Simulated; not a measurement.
# NbCr2, LDA with spin-orbit coupling: a self-consistent calculation at fixed positions

Program: an electronic-structure code (development build), plane waves with its own PAW datasets. The cell is a known structure type with other elements put in, at an estimated volume. It was generated, and needn't be a real material.

## Input

Lengths are in Å, energies in eV and positions fractional. Keys for the starting density, mixing and convergence are left out.

```yaml
crystal:
  lattice:
    - [2.31403809, 4.0080292, 0.0]
    - [-2.31403809, 4.0080292, 0.0]
    - [0.0, 0.0, 4.4136585]
  atoms:
    - { symbol: Nb, position: [0.0, 0.0, 0.0], spin: 1, spin_axis: [0.0, 0.0, 1.0] }
    - { symbol: Cr, position: [0.3333, 0.3334, 0.5], spin: -3, spin_axis: [0.0, 0.0, 1.0] }
    - { symbol: Cr, position: [0.6667, 0.6666, 0.5], spin: 3, spin_axis: [0.0, 0.0, 1.0] }
kpoints:
  mp_grid: { grid: [5, 5, 4], shift: [0.0, 0.0, 0.5] }
magnetization:
  noncollinear: true
  spin_orbit: true
scf:
  occupations: { method: gaussian, width: 0.1405 }
hamiltonian:
  pseudopotentials: { kind: paw_fr }
  xc: lda
basis:
  ecutwfc: 420
```

## Result

- Free energy: -11081.6454 eV per cell, -3693.8818 eV per atom (its zero depends on the PAW datasets)
- Energy extrapolated to zero smearing: -11081.6152 eV per cell
- Valence electrons: 41
- k-points at the start of the run: 30
- Spin: spinor wavefunctions
- Total spin moment of the cell: about (0.0, 0.0, 1.9) μB

Electrons near each atom are the smooth valence density's integral over a sphere (radii in Å: Nb 1.40, Cr 1.40). The spheres may overlap, only waves up to 11 Å⁻¹ are summed, and the values aren't ionic charges. The spin moments are the program's own, under a smooth weight round each atom that overlaps its neighbours', so an atom can show some of a neighbour's spin and they needn't add up to the total.

| Atom | Electrons | Spin moment (x, y, z), μB |
|---|---|---|
| Nb 1 | 10.75 | 0.00, 0.00, 0.88 |
| Cr 2 | 12.90 | 0.00, 0.00, -2.86 |
| Cr 3 | 12.90 | 0.00, 0.00, 3.08 |

Long-wave Fourier components of the smooth valence density, as its integral over the cell times exp(-iG·r), in electrons:

| h k l | d, Å | Re | Im |
|---|---|---|---|
| 0 0 1 | 4.414 | -13.5 | 0.00 |
| 0 1 0 | 4.008 | -2.29 | -0.02 |
| 1 0 0 | 4.008 | -2.28 | -0.02 |
| 1 1 0 | 4.008 | -2.28 | 0.02 |
| 0 1 1 | 2.967 | 15.8 | -0.02 |
| 0 1 -1 | 2.967 | 15.8 | -0.02 |
| 1 1 1 | 2.967 | 15.8 | 0.02 |
| 1 1 -1 | 2.967 | 15.8 | 0.02 |
| 1 0 1 | 2.967 | 15.8 | -0.02 |
| 1 0 -1 | 2.967 | 15.8 | -0.02 |
| 1 2 0 | 2.314 | 20.1 | 0.00 |
| 1 -1 0 | 2.314 | 20.1 | 0.00 |
| 2 1 0 | 2.314 | 20.1 | 0.00 |
| 0 0 2 | 2.207 | 19.2 | 0.00 |

A later search on this cell and these settings reached a lower state, so the state above isn't the ground state.
